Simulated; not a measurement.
# O4Bi2K2, PBE: a self-consistent calculation at fixed positions

Program: an electronic-structure code (development build), plane waves with its own PAW datasets. The cell is strained, with displaced atoms. It was generated, and needn't be a real material.

## Input

Lengths are in Å, energies in eV and positions fractional. Keys for the starting density, mixing and convergence are left out.

```yaml
crystal:
  lattice:
    - [3.953217, 3.968621, -0.106591]
    - [3.977328, -3.992512, 0.069615]
    - [3.485647, 0.098843, -4.956122]
  atoms:
    - { symbol: O, position: [0.507999, 0.836774, 0.751747] }
    - { symbol: O, position: [0.106793, 0.462444, 0.761728] }
    - { symbol: O, position: [0.444084, 0.076576, 0.303924] }
    - { symbol: O, position: [0.815053, 0.480366, 0.270088] }
    - { symbol: Bi, position: [0.169902, 0.835423, 0.742303] }
    - { symbol: Bi, position: [0.877175, 0.136239, 0.203492] }
    - { symbol: K, position: [0.666766, 0.373142, 0.738207] }
    - { symbol: K, position: [0.367577, 0.571291, 0.271803] }
kpoints:
  mp_grid: { grid: [4, 4, 4], shift: [0.0, 0.0, 0.0] }
magnetization:
  spin_polarized: false
scf:
  occupations: { method: fermi_dirac }
  lower_state_search: "off"
hamiltonian:
  pseudopotentials: { kind: paw }
  xc: pbe
basis:
  ecutwfc: 420
```

## Result

- Free energy: -30137.9902 eV per cell, -3767.2488 eV per atom (its zero depends on the PAW datasets)
- Energy extrapolated to zero smearing: -30137.9901 eV per cell
- Valence electrons: 72
- k-points at the start of the run: 36
- Spin: not polarised

Electrons near each atom are the smooth valence density's integral over a sphere (radii in Å: O 0.95, Bi 1.40, K 1.40). The spheres may overlap, only waves up to 11 Å⁻¹ are summed, and the values aren't ionic charges.

| Atom | Electrons |
|---|---|
| O 1 | 5.68 |
| O 2 | 5.65 |
| O 3 | 5.60 |
| O 4 | 5.58 |
| Bi 5 | 13.10 |
| Bi 6 | 12.73 |
| K 7 | 7.93 |
| K 8 | 7.93 |

Long-wave Fourier components of the smooth valence density, as the integral over the cell of the density times exp(-iG·r), in electrons:

| h k l | d, Å | Re | Im |
|---|---|---|---|
| 0 1 0 | 5.093 | -1.09 | -0.55 |
| 1 0 0 | 4.943 | 1.11 | -1.09 |
| 0 0 1 | 4.936 | -0.81 | 0.88 |
| 1 0 1 | 4.801 | 17.2 | 3.10 |
| 0 1 1 | 4.687 | -14.3 | -3.46 |
| 1 -1 0 | 3.978 | -17.2 | 1.58 |
| 1 1 1 | 3.949 | 3.81 | -0.49 |
| 1 1 0 | 3.232 | 14.0 | -6.17 |
| 1 -1 1 | 3.166 | 11.2 | -2.05 |
| 1 -1 -1 | 3.032 | -8.40 | 10.3 |
| 0 1 -1 | 2.966 | 13.0 | 0.06 |
| 1 1 2 | 2.954 | -12.7 | -2.41 |
| 1 0 -1 | 2.880 | -5.42 | 1.23 |
| 0 2 1 | 2.805 | -31.5 | -11.2 |

This state isn't known to be the ground state.
